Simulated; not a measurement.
# YTa6Lu6, RPBE: a self-consistent calculation at fixed positions

Program: an electronic-structure code (development build), plane waves with its own PAW datasets. The cell is a known structure type with other elements put in, at an estimated volume. It was generated, and needn't be a real material.

## Input

Lengths are in Å, energies in eV and positions fractional. Keys for the starting density, mixing and convergence are left out.

```yaml
crystal:
  lattice:
    - [2.833179, 4.907207, 0.0]
    - [-2.833179, 4.907207, 0.0]
    - [0.0, 0.0, 9.36243]
  atoms:
    - { symbol: "Y", position: [0.0, 0.0, 0.5] }
    - { symbol: Ta, position: [0.5, 0.5, 0.25074] }
    - { symbol: Ta, position: [0.5, 0.0, 0.25074] }
    - { symbol: Ta, position: [0.0, 0.5, 0.25074] }
    - { symbol: Ta, position: [0.0, 0.5, 0.74926] }
    - { symbol: Ta, position: [0.5, 0.0, 0.74926] }
    - { symbol: Ta, position: [0.5, 0.5, 0.74926] }
    - { symbol: Lu, position: [0.0, 0.0, 0.17046] }
    - { symbol: Lu, position: [0.0, 0.0, 0.82954] }
    - { symbol: Lu, position: [0.6667, 0.6666, 0.0] }
    - { symbol: Lu, position: [0.3334, 0.3333, 0.0] }
    - { symbol: Lu, position: [0.6667, 0.6666, 0.5] }
    - { symbol: Lu, position: [0.3334, 0.3333, 0.5] }
kpoints:
  mp_grid: { grid: [4, 4, 2], shift: [0.0, 0.0, 0.5] }
magnetization:
  spin_polarized: false
scf:
  occupations: { method: fermi_dirac }
  lower_state_search: "off"
hamiltonian:
  pseudopotentials: { kind: paw }
  xc: rpbe
basis:
  ecutwfc: 420
```

## Result

- Free energy: -151983.3126 eV per cell, -11691.0240 eV per atom (its zero depends on the PAW datasets)
- Energy extrapolated to zero smearing: -151983.0344 eV per cell
- Valence electrons: 239
- k-points at the start of the run: 7
- Spin: not polarised

Electrons near each atom are the smooth valence density's integral over a sphere (radii in Å: Y 1.40, Ta 1.40, Lu 1.40). The spheres may overlap, only waves up to 11 Å⁻¹ are summed, and the values aren't ionic charges.

| Atom | Electrons |
|---|---|
| Y 1 | 8.95 |
| Ta 2 | 11.55 |
| Ta 3 | 11.55 |
| Ta 4 | 11.55 |
| Ta 5 | 11.55 |
| Ta 6 | 11.55 |
| Ta 7 | 11.55 |
| Lu 8 | 23.18 |
| Lu 9 | 23.18 |
| Lu 10 | 23.31 |
| Lu 11 | 23.31 |
| Lu 12 | 23.38 |
| Lu 13 | 23.38 |

Long-wave Fourier components of the smooth valence density, as its integral over the cell times exp(-iG·r), in electrons:

| h k l | d, Å | Re | Im |
|---|---|---|---|
| 0 0 1 | 9.362 | 12.5 | 0.00 |
| 0 1 0 | 4.907 | -12.0 | -0.01 |
| 1 0 0 | 4.907 | -12.0 | 0.01 |
| 1 1 0 | 4.907 | -12.0 | 0.00 |
| 0 0 2 | 4.681 | 11.0 | 0.00 |
| 0 1 1 | 4.346 | 12.2 | 0.00 |
| 0 1 -1 | 4.346 | 12.2 | 0.00 |
| 1 0 1 | 4.346 | 12.2 | 0.00 |
| 1 0 -1 | 4.346 | 12.2 | 0.00 |
| 1 1 1 | 4.346 | 12.2 | 0.00 |
| 1 1 -1 | 4.346 | 12.2 | 0.00 |
| 0 1 2 | 3.387 | -35.7 | -0.01 |
| 0 1 -2 | 3.387 | -35.7 | -0.01 |
| 1 0 2 | 3.387 | -35.7 | 0.01 |

This state isn't known to be the ground state.
